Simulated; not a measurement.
# Al8, PBE: a self-consistent calculation at fixed positions

Program: an electronic-structure code (development build), plane waves with its own PAW datasets. The cell is strained, with displaced atoms. It was generated, and needn't be a real material.

## Input

Lengths are in Å, energies in eV and positions fractional. Keys for the starting density, mixing and convergence are left out.

```yaml
crystal:
  lattice:
    - [-3.819452, 0.028123, 0.040922]
    - [1.917388, -4.068633, 2.04845]
    - [1.820221, 3.948653, 6.002557]
  atoms:
    - { symbol: Al, position: [0.052439, 0.02336, 0.00788] }
    - { symbol: Al, position: [0.560586, 0.505036, 0.509571] }
    - { symbol: Al, position: [0.281551, 0.790129, 0.716107] }
    - { symbol: Al, position: [0.303793, 0.537182, 0.134188] }
    - { symbol: Al, position: [0.674076, 0.245995, 0.246347] }
    - { symbol: Al, position: [0.055558, 0.831994, 0.326893] }
    - { symbol: Al, position: [0.934034, 0.111158, 0.639942] }
    - { symbol: Al, position: [0.567218, 0.360293, 0.88482] }
kpoints:
  mp_grid: { grid: [5, 4, 3], shift: [0.5, 0.0, 0.0] }
magnetization:
  spin_polarized: false
scf:
  occupations: { method: fermi_dirac }
  lower_state_search: "off"
hamiltonian:
  pseudopotentials: { kind: paw }
  xc: pbe
basis:
  ecutwfc: 420
```

## Result

- Free energy: -4297.6595 eV per cell, -537.2074 eV per atom (its zero depends on the PAW datasets)
- Energy extrapolated to zero smearing: -4297.6086 eV per cell
- Valence electrons: 24
- k-points at the start of the run: 31
- Spin: not polarised

Electrons near each atom are the smooth valence density's integral over a sphere (radii in Å: Al 1.40). The spheres may overlap, only waves up to 11 Å⁻¹ are summed, and the values aren't ionic charges.

| Atom | Electrons |
|---|---|
| Al 1 | 2.44 |
| Al 2 | 2.27 |
| Al 3 | 2.28 |
| Al 4 | 2.47 |
| Al 5 | 2.48 |
| Al 6 | 2.31 |
| Al 7 | 2.32 |
| Al 8 | 2.35 |

Long-wave Fourier components of the smooth valence density, as its integral over the cell times exp(-iG·r), in electrons:

| h k l | d, Å | Re | Im |
|---|---|---|---|
| 0 0 1 | 7.164 | 0.29 | -0.49 |
| 0 1 0 | 4.524 | -0.13 | -0.72 |
| 0 1 -1 | 4.030 | 0.13 | -1.82 |
| 0 1 1 | 3.649 | 0.08 | -0.27 |
| 0 0 2 | 3.582 | -0.69 | -0.87 |
| 1 -1 0 | 3.471 | 0.95 | -1.02 |
| 1 0 -1 | 3.432 | -0.22 | -0.56 |
| 1 0 0 | 3.401 | -0.04 | -0.49 |
| 1 -1 -1 | 3.366 | 0.65 | -0.21 |
| 0 1 -2 | 2.972 | -0.34 | -0.19 |
| 1 -1 1 | 2.927 | -0.19 | 0.12 |
| 1 0 -2 | 2.859 | 0.38 | 0.39 |
| 1 0 1 | 2.806 | 0.07 | -0.51 |
| 1 -1 -2 | 2.748 | 0.01 | 0.04 |

This state isn't known to be the ground state.
